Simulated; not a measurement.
# Ca2Mo2Si2O10, r2SCAN: a self-consistent calculation at fixed positions

Program: an electronic-structure code (development build), plane waves with its own PAW datasets. The cell is a known structure type with other elements put in, then strained and with its atoms displaced. It was generated, and needn't be a real material.

## Input

Lengths are in Å, energies in eV and positions fractional. Keys for the starting density, mixing and convergence are left out.

```yaml
crystal:
  lattice:
    - [-7.342298, -0.186689, -0.041737]
    - [-1.469263, -4.445137, 3.06375]
    - [-1.238625, 4.360379, 3.041997]
  atoms:
    - { symbol: Ca, position: [0.744054, 0.835262, 0.667249] }
    - { symbol: Ca, position: [0.247533, 0.155142, 0.330277] }
    - { symbol: Mo, position: [0.506598, 0.496133, 0.000577] }
    - { symbol: Mo, position: [0.998071, 0.500409, 0.007937] }
    - { symbol: Si, position: [0.255976, 0.818557, 0.675463] }
    - { symbol: Si, position: [0.752284, 0.174428, 0.312457] }
    - { symbol: O, position: [0.247157, 0.428439, 0.067862] }
    - { symbol: O, position: [0.747878, 0.567176, 0.929996] }
    - { symbol: O, position: [0.090786, 0.114161, 0.738623] }
    - { symbol: O, position: [0.410336, 0.74304, 0.369374] }
    - { symbol: O, position: [0.901952, 0.895194, 0.25679] }
    - { symbol: O, position: [0.586363, 0.256211, 0.624131] }
    - { symbol: O, position: [0.612747, 0.198248, 0.11007] }
    - { symbol: O, position: [0.875375, 0.386472, 0.304033] }
    - { symbol: O, position: [0.389174, 0.811214, 0.889587] }
    - { symbol: O, position: [0.117994, 0.602383, 0.694621] }
kpoints:
  mp_grid: { grid: [3, 4, 4], shift: [0.5, 0.5, 0.5] }
magnetization:
  spin_polarized: false
scf:
  occupations: { method: fermi_dirac }
  lower_state_search: "off"
hamiltonian:
  pseudopotentials: { kind: paw }
  xc: r2scan
basis:
  ecutwfc: 500
```

## Result

- Free energy: -20558.9137 eV per cell, -1284.9321 eV per atom (its zero depends on the PAW datasets)
- Energy extrapolated to zero smearing: -20558.7857 eV per cell
- Valence electrons: 116
- k-points at the start of the run: 24
- Spin: not polarised

Electrons near each atom are the smooth valence density's integral over a sphere (radii in Å: Ca 1.40, Mo 1.40, Si 1.40, O 0.95). The spheres may overlap, only waves up to 11 Å⁻¹ are summed, and the values aren't ionic charges.

| Atom | Electrons |
|---|---|
| Ca 1 | 8.42 |
| Ca 2 | 8.45 |
| Mo 3 | 13.40 |
| Mo 4 | 13.25 |
| Si 5 | 6.15 |
| Si 6 | 6.88 |
| O 7 | 5.80 |
| O 8 | 5.83 |
| O 9 | 5.86 |
| O 10 | 5.89 |
| O 11 | 5.94 |
| O 12 | 5.84 |
| O 13 | 5.92 |
| O 14 | 5.86 |
| O 15 | 5.87 |
| O 16 | 5.78 |

Long-wave Fourier components of the smooth valence density, as its integral over the cell times exp(-iG·r), in electrons:

| h k l | d, Å | Re | Im |
|---|---|---|---|
| 1 0 0 | 6.724 | -0.86 | 0.96 |
| 0 1 0 | 5.037 | -18.2 | -0.78 |
| 0 0 1 | 5.012 | 18.7 | -0.78 |
| 1 1 0 | 4.964 | -2.01 | -1.31 |
| 1 0 1 | 4.766 | -3.16 | -0.05 |
| 0 1 -1 | 4.398 | -14.1 | -0.22 |
| 1 1 -1 | 3.759 | 0.03 | 0.64 |
| 1 -1 1 | 3.607 | -0.70 | -0.40 |
| 1 0 -1 | 3.539 | -2.43 | 1.06 |
| 1 -1 0 | 3.482 | -1.14 | -0.20 |
| 2 1 0 | 3.410 | -30.2 | 0.80 |
| 2 0 0 | 3.362 | 2.46 | -1.05 |
| 1 1 1 | 3.333 | -1.14 | -0.94 |
| 2 0 1 | 3.288 | 30.6 | 0.25 |

This state isn't known to be the ground state.
